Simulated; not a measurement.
# Si2Cu2Lu2, PBE: a self-consistent calculation at fixed positions

Program: an electronic-structure code (development build), plane waves with its own PAW datasets. The cell matches entry 1542222 of the Crystallography Open Database, at 1.043 times its volume per atom.

## Input

Lengths are in Å, energies in eV and positions fractional. Keys for the starting density, mixing and convergence are left out.

```yaml
crystal:
  lattice:
    - [2.094143, 3.627157, 0.0]
    - [-2.094143, 3.627157, 0.0]
    - [0.0, 0.0, 7.139354]
  atoms:
    - { symbol: Si, position: [0.3333, 0.3334, 0.75] }
    - { symbol: Si, position: [0.6666, 0.6667, 0.25] }
    - { symbol: Cu, position: [0.3333, 0.3334, 0.25] }
    - { symbol: Cu, position: [0.6666, 0.6667, 0.75] }
    - { symbol: Lu, position: [0.0, 0.0, 0.0] }
    - { symbol: Lu, position: [0.0, 0.0, 0.5] }
kpoints:
  mp_grid: { grid: [5, 5, 3], shift: [0.0, 0.0, 0.0] }
magnetization:
  spin_polarized: false
scf:
  occupations: { method: fermi_dirac }
  lower_state_search: "off"
hamiltonian:
  pseudopotentials: { kind: paw }
  xc: pbe
basis:
  ecutwfc: 420
```

## Result

- Free energy: -43990.5905 eV per cell, -7331.7651 eV per atom (its zero depends on the PAW datasets)
- Energy extrapolated to zero smearing: -43990.5622 eV per cell
- Valence electrons: 96
- k-points at the start of the run: 18
- Spin: not polarised

Electrons near each atom are the smooth valence density's integral over a sphere (radii in Å: Si 1.40, Cu 1.40, Lu 1.40). The spheres may overlap, only waves up to 11 Å⁻¹ are summed, and the values aren't ionic charges.

| Atom | Electrons |
|---|---|
| Si 1 | 3.50 |
| Si 2 | 3.50 |
| Cu 3 | 18.83 |
| Cu 4 | 18.83 |
| Lu 5 | 22.89 |
| Lu 6 | 22.89 |

Long-wave Fourier components of the smooth valence density, as its integral over the cell times exp(-iG·r), in electrons:

| h k l | d, Å | Re | Im |
|---|---|---|---|
| 0 1 0 | 3.627 | 20.4 | 0.01 |
| 1 0 0 | 3.627 | 20.4 | -0.01 |
| 1 1 0 | 3.627 | 20.4 | 0.00 |
| 0 0 2 | 3.570 | 3.04 | 0.00 |
| 0 1 1 | 3.234 | -23.7 | 0.01 |
| 0 1 -1 | 3.234 | 23.7 | -0.01 |
| 1 0 1 | 3.234 | -23.7 | -0.01 |
| 1 0 -1 | 3.234 | 23.7 | 0.01 |
| 1 1 1 | 3.234 | 23.7 | 0.00 |
| 1 1 -1 | 3.234 | -23.7 | 0.00 |
| 0 1 2 | 2.544 | 44.7 | 0.00 |
| 0 1 -2 | 2.544 | 44.7 | 0.00 |
| 1 0 2 | 2.544 | 44.7 | 0.00 |
| 1 0 -2 | 2.544 | 44.7 | 0.00 |

This state isn't known to be the ground state.
